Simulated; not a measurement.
# Sc4P4O15, a composed functional: a self-consistent calculation at fixed positions

Program: an electronic-structure code (development build), plane waves with its own PAW datasets. The cell is a crystal's, with a point defect. It was generated, and needn't be a real material.

## Input

Lengths are in Å, energies in eV and positions fractional. Keys for the starting density, mixing and convergence are left out.

```yaml
crystal:
  lattice:
    - [-6.674922, -0.076202, 5.721198]
    - [3.266226, -3.299572, 2.822996]
    - [3.364692, 3.420302, 2.848263]
  atoms:
    - { symbol: Sc, position: [0.045203, 0.314647, 0.797307] }
    - { symbol: Sc, position: [0.549452, 0.799894, 0.302947] }
    - { symbol: Sc, position: [0.422246, 0.184735, 0.712489] }
    - { symbol: Sc, position: [0.944887, 0.686225, 0.180479] }
    - { symbol: P, position: [0.18386, 0.940352, 0.45911] }
    - { symbol: P, position: [0.679903, 0.441073, 0.938261] }
    - { symbol: P, position: [0.319773, 0.562677, 0.064914] }
    - { symbol: P, position: [0.806646, 0.04503, 0.565623] }
    - { symbol: O, position: [0.596477, 0.522037, 0.680757] }
    - { symbol: O, position: [0.12683, 0.552518, 0.083579] }
    - { symbol: O, position: [0.631177, 0.059301, 0.556918] }
    - { symbol: O, position: [0.098092, 0.683941, 0.545558] }
    - { symbol: O, position: [0.600082, 0.162634, 0.069877] }
    - { symbol: O, position: [0.311519, 0.390379, 0.886414] }
    - { symbol: O, position: [0.818712, 0.869518, 0.392639] }
    - { symbol: O, position: [0.394972, 0.461256, 0.348857] }
    - { symbol: O, position: [0.885581, 0.983748, 0.824408] }
    - { symbol: O, position: [0.173755, 0.130107, 0.602706] }
    - { symbol: O, position: [0.680246, 0.604102, 0.124738] }
    - { symbol: O, position: [0.408114, 0.837321, 0.982771] }
    - { symbol: O, position: [0.908586, 0.342007, 0.445945] }
    - { symbol: O, position: [0.362928, 0.936711, 0.428429] }
    - { symbol: O, position: [0.866766, 0.439808, 0.91482] }
kpoints:
  mp_grid: { grid: [2, 4, 4], shift: [0.5, 0.0, 0.5] }
magnetization:
  spin_polarized: false
scf:
  occupations: { method: cold, width: 0.0202 }
  lower_state_search: "off"
hamiltonian:
  pseudopotentials: { kind: paw }
  xc: { exchange: r2scan, correlation: pbe }
total_charge: -1
basis:
  ecutwfc: 500
```

## Result

- Free energy: -20144.7352 eV per cell, -875.8581 eV per atom (its zero depends on the PAW datasets)
- Energy extrapolated to zero smearing: -20144.7355 eV per cell
- Valence electrons: 155
- k-points at the start of the run: 16
- Spin: not polarised

Electrons near each atom are the smooth valence density's integral over a sphere (radii in Å: Sc 1.40, P 1.39, O 0.95). The spheres may overlap, only waves up to 11 Å⁻¹ are summed, and the values aren't ionic charges.

| Atom | Electrons |
|---|---|
| Sc 1 | 9.90 |
| Sc 2 | 10.01 |
| Sc 3 | 9.88 |
| Sc 4 | 9.82 |
| P 5 | 8.71 |
| P 6 | 9.06 |
| P 7 | 8.57 |
| P 8 | 9.13 |
| O 9 | 6.01 |
| O 10 | 5.86 |
| O 11 | 5.96 |
| O 12 | 6.02 |
| O 13 | 5.91 |
| O 14 | 6.01 |
| O 15 | 5.97 |
| O 16 | 5.91 |
| O 17 | 6.04 |
| O 18 | 6.07 |
| O 19 | 6.00 |
| O 20 | 5.98 |
| O 21 | 5.82 |
| O 22 | 5.92 |
| O 23 | 5.90 |

Long-wave Fourier components of the smooth valence density, as its integral over the cell times exp(-iG·r), in electrons:

| h k l | d, Å | Re | Im |
|---|---|---|---|
| 1 0 0 | 8.686 | -3.94 | 2.64 |
| 0 0 1 | 5.364 | -3.34 | 3.40 |
| 0 1 0 | 5.235 | -6.38 | 0.74 |
| 1 0 -1 | 4.797 | -6.57 | -2.70 |
| 1 -1 0 | 4.658 | -4.92 | 2.58 |
| 1 0 1 | 4.361 | 8.04 | 8.32 |
| 2 0 0 | 4.343 | 12.5 | 6.56 |
| 1 1 0 | 4.328 | -15.6 | 2.08 |
| 0 1 1 | 4.310 | 9.42 | 4.30 |
| 1 -1 -1 | 4.121 | -5.45 | -5.47 |
| 1 1 1 | 3.644 | 0.67 | 4.39 |
| 2 0 -1 | 3.566 | -0.23 | 3.46 |
| 2 -1 0 | 3.488 | -4.48 | 3.18 |
| 0 1 -1 | 3.359 | -49.9 | -3.49 |

This state isn't known to be the ground state.
